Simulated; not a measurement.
# Nb3Mn3Ge3, a composed functional +U: a self-consistent calculation at fixed positions

Program: an electronic-structure code (development build), plane waves with its own PAW datasets. The cell is a slab in vacuum. It was generated, and needn't be a real material.

## Input

Lengths are in Å, energies in eV and positions fractional. Keys for the starting density, mixing and convergence are left out.

```yaml
crystal:
  lattice:
    - [6.567935, 0.0, 0.0]
    - [-3.122343, -5.642317, 0.0]
    - [0.0, 0.0, 11.207827]
  atoms:
    - { symbol: Nb, position: [0.019728, 0.626094, 0.089498], spin: 1.0 }
    - { symbol: Nb, position: [0.400043, 0.391507, 0.036768], spin: 1.0 }
    - { symbol: Nb, position: [0.625113, 0.03407, 0.092607], spin: 1.0 }
    - { symbol: Mn, position: [0.004464, 0.251991, 0.239781], spin: 4.5 }
    - { symbol: Mn, position: [0.742572, 0.752764, 0.236281], spin: 4.5 }
    - { symbol: Mn, position: [0.262345, 0.028024, 0.238684], spin: 4.5 }
    - { symbol: Ge, position: [0.707987, 0.413426, 0.234368] }
    - { symbol: Ge, position: [0.340944, 0.711213, 0.208592] }
    - { symbol: Ge, position: [0.93197, 0.981405, 0.086565] }
kpoints:
  mp_grid: { grid: [3, 3, 1], shift: [0.5, 0.0, 0.0] }
magnetization:
  spin_polarized: true
scf:
  occupations: { method: fermi_dirac }
hamiltonian:
  pseudopotentials: { kind: paw }
  xc: { exchange: r2scan, correlation: pbe }
  hubbard:
    projectors: atomic
    sites:
      - { species: Mn, l: d, u_eff: 1.08 }
      - { species: Nb, l: d, u_eff: 3.52 }
basis:
  ecutwfc: 500
```

## Result

- Free energy: -38284.9710 eV per cell, -4253.8857 eV per atom (its zero depends on the PAW datasets)
- Energy extrapolated to zero smearing: -38284.9213 eV per cell
- Valence electrons: 126
- k-points at the start of the run: 5
- Spin: collinear
- Total spin moment of the cell: about 5.7 μB

Electrons near each atom are the smooth valence density's integral over a sphere (radii in Å: Nb 1.40, Mn 1.40, Ge 1.40). The spheres may overlap, only waves up to 11 Å⁻¹ are summed, and the values aren't ionic charges. The spin moments are the program's own, from other spheres that don't overlap.

| Atom | Electrons | Spin moment, μB |
|---|---|---|
| Nb 1 | 11.48 | -0.89 |
| Nb 2 | 11.10 | -2.68 |
| Nb 3 | 11.63 | -0.73 |
| Mn 4 | 14.24 | 3.91 |
| Mn 5 | 14.80 | 3.36 |
| Mn 6 | 14.16 | 4.00 |
| Ge 7 | 13.54 | 0.04 |
| Ge 8 | 13.61 | 0.05 |
| Ge 9 | 13.83 | 0.05 |

Long-wave Fourier components of the smooth valence density, as its integral over the cell times exp(-iG·r), in electrons:

| h k l | d, Å | Re | Im |
|---|---|---|---|
| 0 0 1 | 11.208 | 52.3 | -93.3 |
| 1 0 0 | 5.747 | 7.37 | 6.47 |
| 0 1 0 | 5.642 | 6.55 | 3.47 |
| 1 -1 0 | 5.605 | 8.01 | 0.43 |
| 0 0 2 | 5.604 | -38.5 | -49.8 |
| 1 0 1 | 5.114 | 8.87 | -4.88 |
| 1 0 -1 | 5.114 | -3.24 | 9.12 |
| 0 1 1 | 5.040 | 9.13 | -3.79 |
| 0 1 -1 | 5.040 | -0.63 | 7.36 |
| 1 -1 1 | 5.013 | 3.99 | 0.76 |
| 1 -1 -1 | 5.013 | 5.44 | 5.39 |
| 1 0 2 | 4.012 | 1.65 | -8.52 |
| 1 0 -2 | 4.012 | -6.92 | 3.19 |
| 0 1 2 | 3.976 | 6.95 | -11.8 |

This state isn't known to be the ground state.
